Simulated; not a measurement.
# Cu2F2, r2SCAN: a self-consistent calculation at fixed positions

Program: an electronic-structure code (development build), plane waves with its own PAW datasets. The cell is a known structure type with other elements put in, at an estimated volume. It was generated, and needn't be a real material.

## Input

Lengths are in Å, energies in eV and positions fractional. Keys for the starting density, mixing and convergence are left out.

```yaml
crystal:
  lattice:
    - [2.41616183, 1.79453291, 0.0]
    - [2.41616183, -1.79453291, 0.0]
    - [0.79764698, 0.0, -5.22266215]
  atoms:
    - { symbol: Cu, position: [0.5, 0.0, 0.0] }
    - { symbol: Cu, position: [0.0, 0.5, 0.5] }
    - { symbol: F, position: [0.4469, 0.5531, 0.75] }
    - { symbol: F, position: [0.5531, 0.4469, 0.25] }
kpoints:
  mp_grid: { grid: [6, 6, 4], shift: [0.5, 0.5, 0.0] }
magnetization:
  spin_polarized: false
scf:
  occupations: { method: methfessel_paxton, width: 0.0496 }
  lower_state_search: "off"
hamiltonian:
  pseudopotentials: { kind: paw }
  xc: r2scan
basis:
  ecutwfc: 500
```

## Result

- Free energy: -14879.9362 eV per cell, -3719.9840 eV per atom (its zero depends on the PAW datasets)
- Energy extrapolated to zero smearing: -14879.9361 eV per cell
- Valence electrons: 52
- k-points at the start of the run: 45
- Spin: not polarised

Electrons near each atom are the smooth valence density's integral over a sphere (radii in Å: Cu 1.40, F 0.96). The spheres may overlap, only waves up to 11 Å⁻¹ are summed, and the values aren't ionic charges.

| Atom | Electrons |
|---|---|
| Cu 1 | 18.71 |
| Cu 2 | 18.71 |
| F 3 | 6.77 |
| F 4 | 6.77 |

Long-wave Fourier components of the smooth valence density, as its integral over the cell times exp(-iG·r), in electrons:

| h k l | d, Å | Re | Im |
|---|---|---|---|
| 0 1 0 | 2.869 | -9.97 | 0.00 |
| 1 0 0 | 2.869 | -9.97 | 0.00 |
| 0 1 1 | 2.617 | 24.1 | 0.00 |
| 1 0 1 | 2.617 | -24.1 | 0.00 |
| 0 0 2 | 2.611 | 17.3 | 0.00 |
| 0 1 -1 | 2.424 | 29.4 | 0.00 |
| 1 0 -1 | 2.424 | -29.4 | 0.00 |
| 1 1 0 | 2.389 | -16.6 | 0.00 |
| 0 1 2 | 2.025 | 7.66 | 0.00 |
| 1 0 2 | 2.025 | 7.66 | 0.00 |
| 1 1 2 | 1.912 | -29.9 | 0.00 |
| 0 1 -2 | 1.850 | 6.96 | 0.00 |
| 1 0 -2 | 1.850 | 6.96 | 0.00 |
| 1 -1 0 | 1.794 | -15.6 | 0.00 |

This state isn't known to be the ground state.
